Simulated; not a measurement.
# O2AgMn, a composed functional: a self-consistent calculation at fixed positions

Program: an electronic-structure code (development build), plane waves with its own PAW datasets. The cell is a known structure type with other elements put in, at an estimated volume. It was generated, and needn't be a real material.

## Input

Lengths are in Å, energies in eV and positions fractional. Keys for the starting density, mixing and convergence are left out.

```yaml
crystal:
  lattice:
    - [0.0, 2.86033407, 0.0]
    - [3.09353606, -1.43016754, 0.0]
    - [1.84680396, 0.0, -5.68826467]
  atoms:
    - { symbol: O, position: [0.1457, 0.2914, 0.301] }
    - { symbol: O, position: [0.8543, 0.7086, 0.699] }
    - { symbol: Ag, position: [0.0, 0.0, 0.0] }
    - { symbol: Mn, position: [0.5, 0.0, 0.5] }
kpoints:
  mp_grid: { grid: [7, 6, 3], shift: [0.0, 0.5, 0.5] }
magnetization:
  spin_polarized: false
scf:
  occupations: { method: cold, width: 0.0514 }
  lower_state_search: "off"
hamiltonian:
  pseudopotentials: { kind: paw }
  xc: { exchange: rpw86, correlation: lyp }
basis:
  ecutwfc: 420
```

## Result

- Free energy: -12702.9360 eV per cell, -3175.7340 eV per atom (its zero depends on the PAW datasets)
- Energy extrapolated to zero smearing: -12702.9370 eV per cell
- Valence electrons: 46
- k-points at the start of the run: 63
- Spin: not polarised

Electrons near each atom are the smooth valence density's integral over a sphere (radii in Å: O 0.95, Ag 1.40, Mn 1.40). The spheres may overlap, only waves up to 11 Å⁻¹ are summed, and the values aren't ionic charges.

| Atom | Electrons |
|---|---|
| O 1 | 5.66 |
| O 2 | 5.66 |
| Ag 3 | 17.95 |
| Mn 4 | 15.22 |

Long-wave Fourier components of the smooth valence density, as its integral over the cell times exp(-iG·r), in electrons:

| h k l | d, Å | Re | Im |
|---|---|---|---|
| 0 1 1 | 3.022 | -5.10 | 0.00 |
| 0 1 0 | 2.942 | 20.4 | 0.00 |
| 0 0 2 | 2.844 | 15.2 | 0.00 |
| 1 -1 0 | 2.572 | 6.65 | 0.00 |
| 1 0 0 | 2.572 | 6.65 | 0.00 |
| 1 -1 -1 | 2.473 | 12.6 | 0.00 |
| 1 0 1 | 2.473 | 12.6 | 0.00 |
| 0 1 2 | 2.459 | 25.8 | 0.00 |
| 0 1 -1 | 2.336 | 8.71 | 0.00 |
| 1 0 -1 | 2.233 | 21.9 | 0.00 |
| 1 -1 1 | 2.233 | 21.9 | 0.00 |
| 1 0 2 | 2.050 | 0.94 | 0.00 |
| 1 -1 -2 | 2.050 | 0.94 | 0.00 |
| 0 0 3 | 1.896 | 5.32 | 0.00 |

This state isn't known to be the ground state.
